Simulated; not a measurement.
# Zr4I12Br, r2SCAN: a self-consistent calculation at fixed positions

Program: an electronic-structure code (development build), plane waves with its own PAW datasets. The cell is a crystal's, with a point defect. It was generated, and needn't be a real material.

## Input

Lengths are in Å, energies in eV and positions fractional. Keys for the starting density, mixing and convergence are left out.

```yaml
crystal:
  lattice:
    - [3.599788, 6.211169, 0.024412]
    - [-3.744081, 6.294476, 0.129806]
    - [-0.193053, 0.163093, 14.036312]
  atoms:
    - { symbol: Zr, position: [0.993135, 0.011726, 0.006728] }
    - { symbol: Zr, position: [0.01521, 0.998033, 0.503181] }
    - { symbol: Zr, position: [0.993187, 0.003291, 0.253679] }
    - { symbol: Zr, position: [0.00811, 0.004137, 0.751041] }
    - { symbol: I, position: [0.335238, 0.672506, 0.120871] }
    - { symbol: I, position: [0.32069, 0.677853, 0.625044] }
    - { symbol: I, position: [0.324568, 0.002549, 0.375491] }
    - { symbol: I, position: [0.323015, 0.996559, 0.871429] }
    - { symbol: I, position: [0.004958, 0.329961, 0.127014] }
    - { symbol: I, position: [0.998655, 0.316122, 0.631326] }
    - { symbol: I, position: [0.68208, 0.323592, 0.372484] }
    - { symbol: I, position: [0.670328, 0.327038, 0.874817] }
    - { symbol: I, position: [0.682644, 0.99856, 0.121941] }
    - { symbol: I, position: [0.681987, 0.002416, 0.62169] }
    - { symbol: I, position: [0.998263, 0.679378, 0.376699] }
    - { symbol: I, position: [0.997622, 0.675273, 0.879003] }
    - { symbol: Br, position: [0.701984, 0.685057, 0.006662] }
kpoints:
  mp_grid: { grid: [3, 3, 2], shift: [0.0, 0.0, 0.0] }
magnetization:
  spin_polarized: false
scf:
  occupations: { method: fermi_dirac }
  lower_state_search: "off"
hamiltonian:
  pseudopotentials: { kind: paw }
  xc: r2scan
total_charge: -1
basis:
  ecutwfc: 500
```

## Result

- Free energy: -109916.3838 eV per cell, -6465.6696 eV per atom (its zero depends on the PAW datasets)
- Energy extrapolated to zero smearing: -109916.2336 eV per cell
- Valence electrons: 260
- k-points at the start of the run: 10
- Spin: not polarised

Electrons near each atom are the smooth valence density's integral over a sphere (radii in Å: Zr 1.40, I 1.40, Br 1.40). The spheres may overlap, only waves up to 11 Å⁻¹ are summed, and the values aren't ionic charges.

| Atom | Electrons |
|---|---|
| Zr 1 | 9.88 |
| Zr 2 | 9.93 |
| Zr 3 | 9.88 |
| Zr 4 | 9.92 |
| I 5 | 15.12 |
| I 6 | 15.16 |
| I 7 | 15.17 |
| I 8 | 15.17 |
| I 9 | 15.14 |
| I 10 | 15.19 |
| I 11 | 15.15 |
| I 12 | 15.13 |
| I 13 | 15.19 |
| I 14 | 15.16 |
| I 15 | 15.15 |
| I 16 | 15.15 |
| Br 17 | 6.31 |

Long-wave Fourier components of the smooth valence density, as its integral over the cell times exp(-iG·r), in electrons:

| h k l | d, Å | Re | Im |
|---|---|---|---|
| 0 0 1 | 14.029 | 7.22 | 0.02 |
| 0 0 2 | 7.015 | 6.31 | -1.11 |
| 0 1 0 | 6.393 | 43.3 | 4.38 |
| 1 0 0 | 6.269 | 44.0 | 5.80 |
| 1 1 0 | 6.250 | 41.9 | -5.69 |
| 0 1 1 | 5.898 | -4.35 | 5.90 |
| 1 1 1 | 5.760 | -4.02 | -1.58 |
| 1 0 -1 | 5.749 | -4.96 | 6.44 |
| 0 1 -1 | 5.739 | -4.93 | 4.40 |
| 1 0 1 | 5.698 | -0.66 | 6.40 |
| 1 1 -1 | 5.660 | -6.24 | -4.42 |
| 0 1 2 | 4.812 | -1.56 | 7.19 |
| 1 1 2 | 4.722 | -3.51 | -1.42 |
| 1 0 -2 | 4.702 | -2.92 | 5.56 |

This state isn't known to be the ground state.
